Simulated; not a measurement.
# Tb2As2, PBE: a self-consistent calculation at fixed positions

Program: an electronic-structure code (development build), plane waves with its own PAW datasets. The cell matches entry 1008992 of the Crystallography Open Database, at 1.044 times its volume per atom.

## Input

Lengths are in Å, energies in eV and positions fractional. Keys for the starting density, mixing and convergence are left out.

```yaml
crystal:
  lattice:
    - [2.95388229, 5.90776458, 2.95388229]
    - [2.95388229, 0.0, 2.95388229]
    - [-2.95388229, 0.0, 2.95388229]
  atoms:
    - { symbol: Tb, position: [0.0, 0.5, 0.5], spin: 6.0 }
    - { symbol: Tb, position: [0.5, 0.5, 0.0], spin: -6.0 }
    - { symbol: As, position: [0.0, 0.0, 0.0] }
    - { symbol: As, position: [0.5, 0.0, 0.5] }
kpoints:
  mp_grid: { grid: [3, 5, 4], shift: [0.0, 0.5, 0.5] }
magnetization:
  spin_polarized: true
scf:
  occupations: { method: fermi_dirac, width: 0.0207 }
hamiltonian:
  pseudopotentials: { kind: paw }
  xc: pbe
basis:
  ecutwfc: 420
```

## Result

- Free energy: -29605.7313 eV per cell, -7401.4328 eV per atom (its zero depends on the PAW datasets)
- Energy extrapolated to zero smearing: -29605.7312 eV per cell
- Valence electrons: 68
- k-points at the start of the run: 16
- Spin: collinear
- Total spin moment of the cell: about 0.0 μB

Electrons near each atom are the smooth valence density's integral over a sphere (radii in Å: Tb 1.40, As 1.40). The spheres may overlap, only waves up to 11 Å⁻¹ are summed, and the values aren't ionic charges. The spin moments are the program's own, from other spheres that don't overlap.

| Atom | Electrons | Spin moment, μB |
|---|---|---|
| Tb 1 | 16.70 | 5.86 |
| Tb 2 | 16.70 | -5.86 |
| As 3 | 14.20 | -0.01 |
| As 4 | 14.20 | 0.01 |

Long-wave Fourier components of the smooth valence density, as its integral over the cell times exp(-iG·r), in electrons:

| h k l | d, Å | Re | Im |
|---|---|---|---|
| 0 1 0 | 3.411 | -3.25 | 0.00 |
| 1 0 1 | 3.411 | -3.25 | 0.00 |
| 1 0 -1 | 3.411 | -3.25 | 0.00 |
| 2 1 0 | 3.411 | -3.25 | 0.00 |
| 1 1 1 | 2.954 | 42.7 | 0.00 |
| 1 1 -1 | 2.954 | 42.7 | 0.00 |
| 2 0 0 | 2.954 | 42.7 | 0.00 |
| 0 0 2 | 2.089 | 31.0 | 0.00 |
| 1 -1 1 | 2.089 | 31.0 | 0.00 |
| 1 -1 -1 | 2.089 | 31.0 | 0.00 |
| 2 2 0 | 2.089 | 31.0 | 0.00 |
| 3 1 1 | 2.089 | 31.0 | 0.00 |
| 3 1 -1 | 2.089 | 31.0 | 0.00 |
| 0 1 2 | 1.781 | -0.43 | 0.00 |

This state isn't known to be the ground state. An open f shell has many self-consistent states, and a run often ends in a higher one.
